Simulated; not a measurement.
# W2Bi4, a composed functional: a self-consistent calculation at fixed positions

Program: an electronic-structure code (development build), plane waves with its own PAW datasets. The cell is a known structure type with other elements put in, at an estimated volume. It was generated, and needn't be a real material.

## Input

Lengths are in Å, energies in eV and positions fractional. Keys for the starting density, mixing and convergence are left out.

```yaml
crystal:
  lattice:
    - [-3.256927, 3.256927, 2.786067]
    - [3.256927, -3.256927, 2.786067]
    - [3.256927, 3.256927, -2.786067]
  atoms:
    - { symbol: W, position: [0.25, 0.25, 0.0] }
    - { symbol: W, position: [0.75, 0.75, 0.0] }
    - { symbol: Bi, position: [0.6529, 0.1529, 0.8058] }
    - { symbol: Bi, position: [0.1529, 0.3471, 0.5] }
    - { symbol: Bi, position: [0.3471, 0.8471, 0.1942] }
    - { symbol: Bi, position: [0.8471, 0.6529, 0.5] }
kpoints:
  mp_grid: { grid: [3, 3, 2], shift: [0, 0, 0] }
magnetization:
  spin_polarized: false
scf:
  occupations: { method: fermi_dirac }
hamiltonian:
  pseudopotentials: { kind: paw }
  xc: { preset: r2scan0, exx: 0.082 }
basis:
  ecutwfc: 500
```

## Result

The hybrid ran on the mesh above. Its free energy and density were then corrected to a 4×4×4 mesh, by adding the change that an r2SCAN run showed between the two meshes.

- Free energy: -70426.6054 eV per cell, -11737.7676 eV per atom (its zero depends on the PAW datasets)
- Valence electrons: 88
- k-points at the start of the run: 8
- Spin: not polarised

Electrons near each atom are the smooth valence density's integral over a sphere (radii in Å: W 1.40, Bi 1.40). The spheres may overlap, only waves up to 11 Å⁻¹ are summed, and the values aren't ionic charges.

| Atom | Electrons |
|---|---|
| W 1 | 12.71 |
| W 2 | 12.71 |
| Bi 3 | 13.18 |
| Bi 4 | 13.18 |
| Bi 5 | 13.18 |
| Bi 6 | 13.18 |

Long-wave Fourier components of the smooth valence density, as its integral over the cell times exp(-iG·r), in electrons:

| h k l | d, Å | Re | Im |
|---|---|---|---|
| 1 -1 0 | 4.606 | 6.43 | 0.00 |
| 0 0 1 | 4.606 | 6.42 | 0.00 |
| 1 -1 -1 | 3.257 | 4.37 | 0.00 |
| 1 -1 1 | 3.257 | 4.37 | 0.00 |
| 1 1 -1 | 2.786 | 15.4 | 0.00 |
| 2 -1 -1 | 2.582 | -20.4 | 0.00 |
| 0 1 1 | 2.582 | 20.4 | 0.00 |
| 0 1 -2 | 2.582 | -20.4 | 0.00 |
| 1 0 1 | 2.582 | -20.4 | 0.00 |
| 1 0 -2 | 2.582 | 20.4 | 0.00 |
| 1 -2 0 | 2.582 | -20.4 | 0.00 |
| 1 -2 1 | 2.582 | 20.4 | 0.00 |
| 2 -1 0 | 2.582 | 20.4 | 0.00 |
| 0 2 -1 | 2.384 | -18.5 | 0.00 |

This state isn't known to be the ground state.
